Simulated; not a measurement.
# CrTe, PBE +U: a self-consistent calculation at fixed positions

Program: an electronic-structure code (development build), plane waves with its own PAW datasets. The cell is a known structure type with other elements put in, at an estimated volume. It was generated, and needn't be a real material.

## Input

Lengths are in Å, energies in eV and positions fractional. Keys for the starting density, mixing and convergence are left out.

```yaml
crystal:
  lattice:
    - [0.0, 2.87394963, 2.87394963]
    - [2.87394963, 0.0, 2.87394963]
    - [2.87394963, 2.87394963, 0.0]
  atoms:
    - { symbol: Cr, position: [0.0, 0.0, 0.0], spin: 4.0 }
    - { symbol: Te, position: [0.5, 0.5, 0.5] }
kpoints:
  mp_grid: { grid: [5, 5, 5], shift: [0.0, 0.0, 0.0] }
magnetization:
  spin_polarized: true
scf:
  occupations: { method: fermi_dirac }
hamiltonian:
  pseudopotentials: { kind: paw }
  xc: pbe
  hubbard:
    projectors: all-electron-ortho-atomic
    sites: [{ species: Cr, l: d, u_eff: 2.29 }]
basis:
  ecutwfc: 420
```

## Result

- Free energy: -10356.7835 eV per cell, -5178.3917 eV per atom (its zero depends on the PAW datasets)
- Energy extrapolated to zero smearing: -10356.7631 eV per cell
- Valence electrons: 30
- k-points at the start of the run: 10
- Spin: collinear
- Total spin moment of the cell: about 4.0 μB

Electrons near each atom are the smooth valence density's integral over a sphere (radii in Å: Cr 1.40, Te 1.40). The spheres may overlap, only waves up to 11 Å⁻¹ are summed, and the values aren't ionic charges. The spin moments are the program's own, from other spheres that don't overlap.

| Atom | Electrons | Spin moment, μB |
|---|---|---|
| Cr 1 | 12.97 | 3.92 |
| Te 2 | 14.20 | -0.23 |

Eigenvalues of the Hubbard occupation matrices (spin up; spin down):

- Cr 1 3d: 0.80 0.80 0.99 0.99 0.99; 0.03 0.03 0.03 0.13 0.13

Long-wave Fourier components of the smooth valence density, as its integral over the cell times exp(-iG·r), in electrons:

| h k l | d, Å | Re | Im |
|---|---|---|---|
| 1 1 1 | 3.319 | -0.24 | 0.00 |
| 0 0 1 | 3.319 | -0.24 | 0.00 |
| 0 1 0 | 3.319 | -0.24 | 0.00 |
| 1 0 0 | 3.319 | -0.24 | 0.00 |
| 0 1 1 | 2.874 | 18.2 | 0.00 |
| 1 0 1 | 2.874 | 18.2 | 0.00 |
| 1 1 0 | 2.874 | 18.2 | 0.00 |
| 0 1 -1 | 2.032 | 12.9 | 0.00 |
| 1 0 -1 | 2.032 | 12.9 | 0.00 |
| 1 1 2 | 2.032 | 12.9 | 0.00 |
| 1 2 1 | 2.032 | 12.9 | 0.00 |
| 1 -1 0 | 2.032 | 12.9 | 0.00 |
| 2 1 1 | 2.032 | 12.9 | 0.00 |
| 0 1 2 | 1.733 | 0.84 | 0.00 |

This state isn't known to be the ground state.
